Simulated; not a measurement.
# CdBa2, a composed functional: a self-consistent calculation at fixed positions

Program: an electronic-structure code (development build), plane waves with its own PAW datasets. The cell is strained, with displaced atoms. It was generated, and needn't be a real material.

## Input

Lengths are in Å, energies in eV and positions fractional. Keys for the starting density, mixing and convergence are left out.

```yaml
crystal:
  lattice:
    - [0.059327, 4.515268, 0.018496]
    - [4.429316, 0.059327, -0.013118]
    - [2.267659, 2.254392, -7.570001]
  atoms:
    - { symbol: Cd, position: [0.988552, 0.011102, 0.018993] }
    - { symbol: Ba, position: [0.398275, 0.383898, 0.258482] }
    - { symbol: Ba, position: [0.649713, 0.680645, 0.715486] }
kpoints:
  mp_grid: { grid: [3, 3, 1], shift: [0, 0, 0] }
magnetization:
  spin_polarized: false
scf:
  occupations: { method: fermi_dirac }
hamiltonian:
  pseudopotentials: { kind: paw }
  xc:
    exchange: hjs_pbesol
    correlation: pbesol
    exx: { coeff: 0.257, omega: 0.207 }
basis:
  ecutwfc: 420
```

## Result

The hybrid ran on the mesh above. Its free energy and density were then corrected to a 4×4×3 mesh, by adding the change that a PBEsol run showed between the two meshes.

- Free energy: -19990.8636 eV per cell, -6663.6212 eV per atom (its zero depends on the PAW datasets)
- Valence electrons: 40
- k-points at the start of the run: 5
- Spin: not polarised

Electrons near each atom are the smooth valence density's integral over a sphere (radii in Å: Cd 1.40, Ba 1.40). The spheres may overlap, only waves up to 11 Å⁻¹ are summed, and the values aren't ionic charges.

| Atom | Electrons |
|---|---|
| Cd 1 | 18.66 |
| Ba 2 | 7.32 |
| Ba 3 | 7.30 |

Long-wave Fourier components of the smooth valence density, as its integral over the cell times exp(-iG·r), in electrons:

| h k l | d, Å | Re | Im |
|---|---|---|---|
| 0 0 1 | 7.572 | 16.4 | -2.43 |
| 1 0 0 | 4.336 | 8.58 | 2.34 |
| 1 0 1 | 4.316 | 9.56 | -0.29 |
| 0 1 1 | 4.257 | 8.22 | -2.11 |
| 0 1 0 | 4.243 | 9.80 | 0.16 |
| 0 0 2 | 3.786 | 5.86 | -5.11 |
| 1 0 -1 | 3.379 | 20.5 | 1.27 |
| 1 0 2 | 3.351 | 21.2 | -2.28 |
| 0 1 2 | 3.339 | 20.0 | -4.61 |
| 0 1 -1 | 3.319 | 21.0 | -1.25 |
| 1 1 1 | 3.204 | 21.2 | -3.67 |
| 1 -1 0 | 3.120 | 20.9 | 2.33 |
| 1 1 0 | 2.952 | 12.2 | 0.42 |
| 1 1 2 | 2.949 | 12.0 | -2.94 |

This state isn't known to be the ground state.
